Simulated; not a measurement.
# Mo2S4, LDA with spin-orbit coupling: a self-consistent calculation at fixed positions

Program: an electronic-structure code (development build), plane waves with its own PAW datasets. The cell is strained, with displaced atoms. It was generated, and needn't be a real material.

## Input

Lengths are in Å, energies in eV and positions fractional. Keys for the starting density, mixing and convergence are left out.

```yaml
crystal:
  lattice:
    - [1.543715, 2.703359, 0.049944]
    - [-1.562518, 2.714215, 0.013649]
    - [0.141722, 0.143365, 12.130288]
  atoms:
    - { symbol: Mo, position: [0.32364, 0.338726, 0.252752], spin: 2, spin_axis: [0.01168, 0.01182, 0.99986] }
    - { symbol: Mo, position: [0.664402, 0.665992, 0.751238], spin: 2, spin_axis: [0.01168, 0.01182, 0.99986] }
    - { symbol: S, position: [0.340845, 0.332354, 0.618291] }
    - { symbol: S, position: [0.673684, 0.66448, 0.122638] }
    - { symbol: S, position: [0.356024, 0.319702, 0.874057] }
    - { symbol: S, position: [0.640605, 0.670682, 0.386657] }
kpoints:
  mp_grid: { grid: [7, 7, 2], shift: [0.0, 0.0, 0.0] }
magnetization:
  noncollinear: true
  spin_orbit: true
scf:
  occupations: { method: fermi_dirac, width: 0.0409 }
hamiltonian:
  pseudopotentials: { kind: paw_fr }
  xc: lda
basis:
  ecutwfc: 420
```

## Result

- Free energy: -13171.8322 eV per cell, -2195.3054 eV per atom (its zero depends on the PAW datasets)
- Energy extrapolated to zero smearing: -13171.8322 eV per cell
- Valence electrons: 52
- k-points at the start of the run: 98
- Spin: spinor wavefunctions, with every site's spin moment under 0.01 μB

Electrons near each atom are the smooth valence density's integral over a sphere (radii in Å: Mo 1.40, S 1.32). The spheres may overlap, only waves up to 11 Å⁻¹ are summed, and the values aren't ionic charges.

| Atom | Electrons |
|---|---|
| Mo 1 | 12.98 |
| Mo 2 | 13.12 |
| S 3 | 5.44 |
| S 4 | 5.48 |
| S 5 | 5.60 |
| S 6 | 5.43 |

Long-wave Fourier components of the smooth valence density, as its integral over the cell times exp(-iG·r), in electrons:

| h k l | d, Å | Re | Im |
|---|---|---|---|
| 0 0 1 | 12.125 | -0.54 | 0.22 |
| 0 0 2 | 6.063 | -22.5 | 0.56 |
| 0 0 3 | 4.042 | -0.63 | -0.38 |
| 0 0 4 | 3.031 | 5.20 | -0.68 |
| 1 1 0 | 2.708 | -10.8 | -0.15 |
| 0 1 0 | 2.703 | -11.2 | 0.02 |
| 1 0 0 | 2.686 | -11.3 | -0.17 |
| 1 1 1 | 2.656 | 6.45 | 0.20 |
| 0 1 -1 | 2.643 | 6.64 | -0.18 |
| 1 0 1 | 2.640 | -6.85 | -0.22 |
| 0 1 1 | 2.633 | -6.34 | 0.26 |
| 1 1 -1 | 2.630 | -6.63 | -0.20 |
| 1 0 -1 | 2.604 | 7.24 | 0.96 |
| 1 1 2 | 2.495 | 6.00 | 0.11 |

This state isn't known to be the ground state.
